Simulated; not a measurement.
# Cr2Ho2O8, a composed functional: a self-consistent calculation at fixed positions

Program: an electronic-structure code (development build), plane waves with its own PAW datasets. The cell is strained, with displaced atoms. It was generated, and needn't be a real material.

## Input

Lengths are in Å, energies in eV and positions fractional. Keys for the starting density, mixing and convergence are left out.

```yaml
crystal:
  lattice:
    - [-0.00037, 4.867534, -0.006631]
    - [4.845676, -0.00037, -0.00225]
    - [2.425187, 2.44105, -5.490957]
  atoms:
    - { symbol: Cr, position: [0.386718, 0.142843, 0.736438] }
    - { symbol: Cr, position: [0.608078, 0.885248, 0.227484] }
    - { symbol: Ho, position: [0.879676, 0.673836, 0.733356] }
    - { symbol: Ho, position: [0.09815, 0.376187, 0.244204] }
    - { symbol: O, position: [0.183369, 0.33796, 0.601314] }
    - { symbol: O, position: [0.871233, 0.214352, 0.079305] }
    - { symbol: O, position: [0.698393, 0.052358, 0.598948] }
    - { symbol: O, position: [0.554254, 0.705903, 0.082044] }
    - { symbol: O, position: [0.801495, 0.636515, 0.393404] }
    - { symbol: O, position: [0.176668, 0.803358, 0.901525] }
    - { symbol: O, position: [0.280773, 0.913842, 0.424412] }
    - { symbol: O, position: [0.450711, 0.268982, 0.911827] }
kpoints:
  mp_grid: { grid: [4, 4, 4], shift: [0.0, 0.5, 0.5] }
magnetization:
  spin_polarized: false
scf:
  occupations: { method: fermi_dirac }
  lower_state_search: "off"
hamiltonian:
  pseudopotentials: { kind: paw }
  xc:
    exchange: { pbe: { weight: 1.0, kappa: 0.629, mu: 0.2505 } }
    correlation: pbe
basis:
  ecutwfc: 420
```

## Result

- Free energy: -34022.1220 eV per cell, -2835.1768 eV per atom (its zero depends on the PAW datasets)
- Energy extrapolated to zero smearing: -34021.4341 eV per cell
- Valence electrons: 118
- k-points at the start of the run: 32
- Spin: not polarised

Electrons near each atom are the smooth valence density's integral over a sphere (radii in Å: Cr 1.40, Ho 1.40, O 0.95). The spheres may overlap, only waves up to 11 Å⁻¹ are summed, and the values aren't ionic charges.

| Atom | Electrons |
|---|---|
| Cr 1 | 17.32 |
| Cr 2 | 16.21 |
| Ho 3 | 19.24 |
| Ho 4 | 19.22 |
| O 5 | 5.78 |
| O 6 | 5.75 |
| O 7 | 5.92 |
| O 8 | 5.86 |
| O 9 | 5.72 |
| O 10 | 5.79 |
| O 11 | 5.80 |
| O 12 | 5.82 |

Long-wave Fourier components of the smooth valence density, as its integral over the cell times exp(-iG·r), in electrons:

| h k l | d, Å | Re | Im |
|---|---|---|---|
| 0 0 1 | 5.487 | 0.12 | 1.26 |
| 1 0 1 | 4.454 | -5.23 | -2.00 |
| 1 0 0 | 4.445 | 5.71 | 0.79 |
| 0 1 1 | 4.434 | -4.54 | 3.76 |
| 0 1 0 | 4.431 | 0.00 | 1.94 |
| 1 -1 0 | 3.434 | -2.09 | 0.41 |
| 1 1 1 | 3.434 | -9.50 | -1.18 |
| 1 0 2 | 2.928 | 1.71 | -1.99 |
| 0 1 2 | 2.921 | -2.04 | -2.50 |
| 1 0 -1 | 2.920 | -5.07 | 2.01 |
| 0 1 -1 | 2.918 | 0.80 | -5.16 |
| 1 1 2 | 2.914 | 45.0 | 3.38 |
| 1 -1 1 | 2.913 | 42.4 | 11.1 |
| 1 -1 -1 | 2.909 | -43.5 | -2.43 |

This state isn't known to be the ground state.
